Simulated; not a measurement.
# Ba2Co2S4, r2SCAN +U: a self-consistent calculation at fixed positions

Program: an electronic-structure code (development build), plane waves with its own PAW datasets. The cell matches entry 1005016 of the Crystallography Open Database, at 0.978 times its volume per atom.

## Input

Lengths are in Å, energies in eV and positions fractional. Keys for the starting density, mixing and convergence are left out.

```yaml
crystal:
  lattice:
    - [3.19704743, 3.22250946, 0.0]
    - [3.19704743, -3.22250946, 0.0]
    - [0.0, 0.0, -8.87507872]
  atoms:
    - { symbol: Ba, position: [0.25, 0.75, 0.8019] }
    - { symbol: Ba, position: [0.75, 0.25, 0.1981] }
    - { symbol: Co, position: [0.25, 0.75, 0.4068] }
    - { symbol: Co, position: [0.75, 0.25, 0.5932] }
    - { symbol: S, position: [0.25, 0.75, 0.1504] }
    - { symbol: S, position: [0.75, 0.25, 0.8496] }
    - { symbol: S, position: [0.75, 0.75, 0.5] }
    - { symbol: S, position: [0.25, 0.25, 0.5] }
kpoints:
  mp_grid: { grid: [4, 4, 2], shift: [0.5, 0.5, 0.5] }
magnetization:
  spin_polarized: true
scf:
  occupations: { method: gaussian, width: 0.0126 }
hamiltonian:
  pseudopotentials: { kind: paw }
  xc: r2scan
  hubbard:
    projectors: all-electron-ortho-atomic
    sites: [{ species: Co, l: d, u_eff: 6.31 }]
basis:
  ecutwfc: 500
```

## Result

- Free energy: -25823.5699 eV per cell, -3227.9462 eV per atom (its zero depends on the PAW datasets)
- Energy extrapolated to zero smearing: -25823.5699 eV per cell
- Valence electrons: 78
- k-points at the start of the run: 16 (the crystal's symmetry wasn't imposed)
- Spin: collinear
- Total spin moment of the cell: about 0.0 μB

Electrons near each atom are the smooth valence density's integral over a sphere (radii in Å: Ba 1.40, Co 1.39, S 1.32). The spheres may overlap, only waves up to 11 Å⁻¹ are summed, and the values aren't ionic charges. The spin moments are the program's own, from other spheres that don't overlap.

| Atom | Electrons | Spin moment, μB |
|---|---|---|
| Ba 1 | 7.36 | 0.01 |
| Ba 2 | 7.36 | -0.01 |
| Co 3 | 16.37 | 2.63 |
| Co 4 | 16.37 | -2.63 |
| S 5 | 5.44 | 0.01 |
| S 6 | 5.44 | -0.01 |
| S 7 | 5.58 | 0.00 |
| S 8 | 5.58 | 0.00 |

Long-wave Fourier components of the smooth valence density, as its integral over the cell times exp(-iG·r), in electrons:

| h k l | d, Å | Re | Im |
|---|---|---|---|
| 0 0 1 | 8.875 | -26.1 | 0.00 |
| 0 0 2 | 4.438 | 7.81 | 0.00 |
| 0 1 1 | 4.041 | 12.1 | 0.00 |
| 0 1 -1 | 4.041 | -12.1 | 0.00 |
| 1 0 1 | 4.041 | -12.1 | 0.00 |
| 1 0 -1 | 4.041 | 12.1 | 0.00 |
| 1 -1 0 | 3.223 | -33.4 | 0.00 |
| 1 1 0 | 3.197 | 33.2 | 0.00 |
| 0 1 2 | 3.173 | -22.4 | 0.00 |
| 0 1 -2 | 3.173 | 22.4 | 0.00 |
| 1 0 2 | 3.173 | 22.4 | 0.00 |
| 1 0 -2 | 3.173 | -22.4 | 0.00 |
| 1 -1 1 | 3.029 | 9.83 | 0.01 |
| 1 -1 -1 | 3.029 | 9.83 | -0.01 |

This state isn't known to be the ground state.
